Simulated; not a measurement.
# BiKO6Li6, r2SCAN: a self-consistent calculation at fixed positions

Program: an electronic-structure code (development build), plane waves with its own PAW datasets. The cell is strained, with displaced atoms. It was generated, and needn't be a real material.

## Input

Lengths are in Å, energies in eV and positions fractional. Keys for the starting density, mixing and convergence are left out.

```yaml
crystal:
  lattice:
    - [4.107941, 2.450335, 2.343931]
    - [-4.237613, 2.547281, 2.471487]
    - [0.019122, -5.105138, 2.51515]
  atoms:
    - { symbol: Bi, position: [0.987485, 0.981931, 0.9841] }
    - { symbol: K, position: [0.52613, 0.518435, 0.472688] }
    - { symbol: O, position: [0.28213, 0.895536, 0.285952] }
    - { symbol: O, position: [0.289427, 0.268565, 0.93058] }
    - { symbol: O, position: [0.878879, 0.274924, 0.303856] }
    - { symbol: O, position: [0.739719, 0.092207, 0.733589] }
    - { symbol: O, position: [0.096534, 0.71342, 0.712134] }
    - { symbol: O, position: [0.707704, 0.739539, 0.0834] }
    - { symbol: Li, position: [0.6426, 0.377926, 0.007621] }
    - { symbol: Li, position: [0.998986, 0.650869, 0.349671] }
    - { symbol: Li, position: [0.336201, 0.997813, 0.654669] }
    - { symbol: Li, position: [0.35728, 0.631698, 0.007322] }
    - { symbol: Li, position: [0.984688, 0.364962, 0.645318] }
    - { symbol: Li, position: [0.675919, 0.011245, 0.328846] }
kpoints:
  mp_grid: { grid: [4, 4, 4], shift: [0.5, 0.5, 0.5] }
magnetization:
  spin_polarized: false
scf:
  occupations: { method: fermi_dirac }
  lower_state_search: "off"
hamiltonian:
  pseudopotentials: { kind: paw }
  xc: r2scan
basis:
  ecutwfc: 500
```

## Result

- Free energy: -18604.6543 eV per cell, -1328.9039 eV per atom (its zero depends on the PAW datasets)
- Energy extrapolated to zero smearing: -18604.6543 eV per cell
- Valence electrons: 78
- k-points at the start of the run: 32
- Spin: not polarised

Electrons near each atom are the smooth valence density's integral over a sphere (radii in Å: Bi 1.40, K 1.40, O 0.95, Li 1.40). The spheres may overlap, only waves up to 11 Å⁻¹ are summed, and the values aren't ionic charges.

| Atom | Electrons |
|---|---|
| Bi 1 | 13.00 |
| K 2 | 7.87 |
| O 3 | 5.65 |
| O 4 | 5.71 |
| O 5 | 5.70 |
| O 6 | 5.72 |
| O 7 | 5.71 |
| O 8 | 5.76 |
| Li 9 | 3.88 |
| Li 10 | 3.57 |
| Li 11 | 3.54 |
| Li 12 | 3.99 |
| Li 13 | 3.95 |
| Li 14 | 4.33 |

Long-wave Fourier components of the smooth valence density, as the integral over the cell of the density times exp(-iG·r), in electrons:

| h k l | d, Å | Re | Im |
|---|---|---|---|
| 0 0 1 | 5.353 | 8.95 | -0.74 |
| 0 1 0 | 5.235 | 8.92 | 2.47 |
| 1 0 0 | 5.048 | 8.26 | 3.07 |
| 0 1 -1 | 4.376 | 7.63 | -1.44 |
| 1 0 -1 | 4.286 | 3.50 | -4.00 |
| 1 -1 0 | 4.170 | 5.74 | -0.11 |
| 1 1 -1 | 3.333 | 12.3 | 4.82 |
| 0 1 1 | 3.324 | 12.0 | 1.90 |
| 1 -1 -1 | 3.300 | 16.8 | 0.30 |
| 1 -1 1 | 3.280 | 17.2 | 0.80 |
| 1 0 1 | 3.264 | 9.32 | 2.73 |
| 1 1 0 | 3.262 | 13.2 | 0.60 |
| 0 1 -2 | 2.694 | -13.6 | -0.45 |
| 1 0 -2 | 2.678 | -9.10 | -0.69 |

This state isn't known to be the ground state.
